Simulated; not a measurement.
# Ni4CeCd, PBE +U: a self-consistent calculation at fixed positions

Program: an electronic-structure code (development build), plane waves with its own PAW datasets. The cell matches entry 7222711 of the Crystallography Open Database, at 0.987 times its volume per atom.

## Input

Lengths are in Å, energies in eV and positions fractional. Keys for the starting density, mixing and convergence are left out.

```yaml
crystal:
  lattice:
    - [0.0, 3.51962239, 3.51962239]
    - [3.51962239, 0.0, 3.51962239]
    - [3.51962239, 3.51962239, 0.0]
  atoms:
    - { symbol: Ni, position: [0.62567, 0.62567, 0.62567] }
    - { symbol: Ni, position: [0.12299, 0.62567, 0.62567] }
    - { symbol: Ni, position: [0.62567, 0.62567, 0.12299] }
    - { symbol: Ni, position: [0.62567, 0.12299, 0.62567] }
    - { symbol: Ce, position: [0.25, 0.25, 0.25] }
    - { symbol: Cd, position: [0.0, 0.0, 0.0] }
kpoints:
  mp_grid: { grid: [5, 5, 5], shift: [0.0, 0.0, 0.0] }
magnetization:
  spin_polarized: true
scf:
  occupations: { method: fermi_dirac }
hamiltonian:
  pseudopotentials: { kind: paw }
  xc: pbe
  hubbard:
    projectors: all-electron-ortho-atomic
    sites:
      - { species: Ce, l: f, u_eff: 4.07 }
      - { species: Ni, l: d, u_eff: 3.85 }
basis:
  ecutwfc: 420
```

## Result

- Free energy: -38182.6390 eV per cell, -6363.7732 eV per atom (its zero depends on the PAW datasets)
- Energy extrapolated to zero smearing: -38182.5911 eV per cell
- Valence electrons: 104
- k-points at the start of the run: 10
- Spin: collinear
- Total spin moment of the cell: about -0.2 μB

Electrons near each atom are the smooth valence density's integral over a sphere (radii in Å: Ni 1.38, Ce 1.40, Cd 1.40). The spheres may overlap, only waves up to 11 Å⁻¹ are summed, and the values aren't ionic charges. The spin moments are the program's own, from other spheres that don't overlap.

| Atom | Electrons | Spin moment, μB |
|---|---|---|
| Ni 1 | 17.88 | 0.26 |
| Ni 2 | 17.88 | 0.26 |
| Ni 3 | 17.88 | 0.26 |
| Ni 4 | 17.88 | 0.26 |
| Ce 5 | 9.39 | -1.02 |
| Cd 6 | 18.79 | -0.03 |

Long-wave Fourier components of the smooth valence density, as the integral over the cell of the density times exp(-iG·r), in electrons:

| h k l | d, Å | Re | Im |
|---|---|---|---|
| 1 1 1 | 4.064 | -5.64 | -15.1 |
| 0 0 1 | 4.064 | -5.64 | 15.1 |
| 0 1 0 | 4.064 | -5.64 | 15.1 |
| 1 0 0 | 4.064 | -5.64 | 15.1 |
| 0 1 1 | 3.520 | 8.49 | 0.00 |
| 1 0 1 | 3.520 | 8.49 | 0.00 |
| 1 1 0 | 3.520 | 8.49 | 0.00 |
| 0 1 -1 | 2.489 | 14.7 | 0.00 |
| 1 0 -1 | 2.489 | 14.7 | 0.00 |
| 1 1 2 | 2.489 | 14.7 | 0.00 |
| 1 2 1 | 2.489 | 14.7 | 0.00 |
| 1 -1 0 | 2.489 | 14.7 | 0.00 |
| 2 1 1 | 2.489 | 14.7 | 0.00 |
| 0 1 2 | 2.122 | 25.6 | 17.5 |

This state isn't known to be the ground state. An open f shell has many self-consistent states, and a run often ends in a higher one.
